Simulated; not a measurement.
# F6Rh2Cu, r2SCAN: a self-consistent calculation at fixed positions

Program: an electronic-structure code (development build), plane waves with its own PAW datasets. The cell is a slab in vacuum. It was generated, and needn't be a real material.

## Input

Lengths are in Å, energies in eV and positions fractional. Keys for the starting density, mixing and convergence are left out.

```yaml
crystal:
  lattice:
    - [5.271831, 0.0, 0.0]
    - [0.001344, -7.456584, 0.0]
    - [0.0, 0.0, 14.268796]
  atoms:
    - { symbol: F, position: [0.895066, 0.100382, 0.029094] }
    - { symbol: F, position: [0.793806, 0.604479, 0.070535] }
    - { symbol: F, position: [0.300213, 0.098885, 0.039127] }
    - { symbol: F, position: [0.599521, 0.395225, 0.149033] }
    - { symbol: F, position: [0.394911, 0.600775, 0.078435] }
    - { symbol: F, position: [0.594022, 0.798636, 0.152989] }
    - { symbol: Rh, position: [0.113057, 0.837763, 0.148519] }
    - { symbol: Rh, position: [0.086082, 0.357594, 0.145643] }
    - { symbol: Cu, position: [0.58603, 0.60191, 0.151518] }
kpoints:
  mp_grid: { grid: [4, 3, 1], shift: [0.0, 0.0, 0.0] }
magnetization:
  spin_polarized: false
scf:
  occupations: { method: gaussian, width: 0.0415 }
  lower_state_search: "off"
hamiltonian:
  pseudopotentials: { kind: paw }
  xc: r2scan
basis:
  ecutwfc: 500
```

## Result

- Free energy: -24294.4818 eV per cell, -2699.3869 eV per atom (its zero depends on the PAW datasets)
- Energy extrapolated to zero smearing: -24294.4694 eV per cell
- Valence electrons: 95
- k-points at the start of the run: 7
- Spin: not polarised

Electrons near each atom are the smooth valence density's integral over a sphere (radii in Å: F 0.96, Rh 1.40, Cu 1.40). The spheres may overlap, only waves up to 11 Å⁻¹ are summed, and the values aren't ionic charges.

| Atom | Electrons |
|---|---|
| F 1 | 6.47 |
| F 2 | 6.88 |
| F 3 | 6.48 |
| F 4 | 6.92 |
| F 5 | 7.13 |
| F 6 | 7.06 |
| Rh 7 | 15.47 |
| Rh 8 | 15.46 |
| Cu 9 | 25.40 |

Long-wave Fourier components of the smooth valence density, as its integral over the cell times exp(-iG·r), in electrons:

| h k l | d, Å | Re | Im |
|---|---|---|---|
| 0 0 1 | 14.269 | 65.0 | -61.8 |
| 0 1 0 | 7.457 | -18.8 | 14.1 |
| 0 0 2 | 7.134 | 2.01 | -75.4 |
| 0 1 1 | 6.609 | 3.40 | 24.9 |
| 0 1 -1 | 6.609 | -23.4 | -10.5 |
| 1 0 0 | 5.272 | -2.39 | -0.38 |
| 0 1 2 | 5.155 | 24.4 | 14.0 |
| 0 1 -2 | 5.155 | -6.60 | -28.5 |
| 1 0 1 | 4.945 | -0.73 | 3.06 |
| 1 0 -1 | 4.945 | -0.64 | -3.86 |
| 0 0 3 | 4.756 | -41.4 | -38.4 |
| 1 1 0 | 4.305 | 10.1 | -26.1 |
| 1 -1 0 | 4.304 | 23.2 | 1.86 |
| 1 0 2 | 4.240 | 3.08 | 3.60 |

This state isn't known to be the ground state.
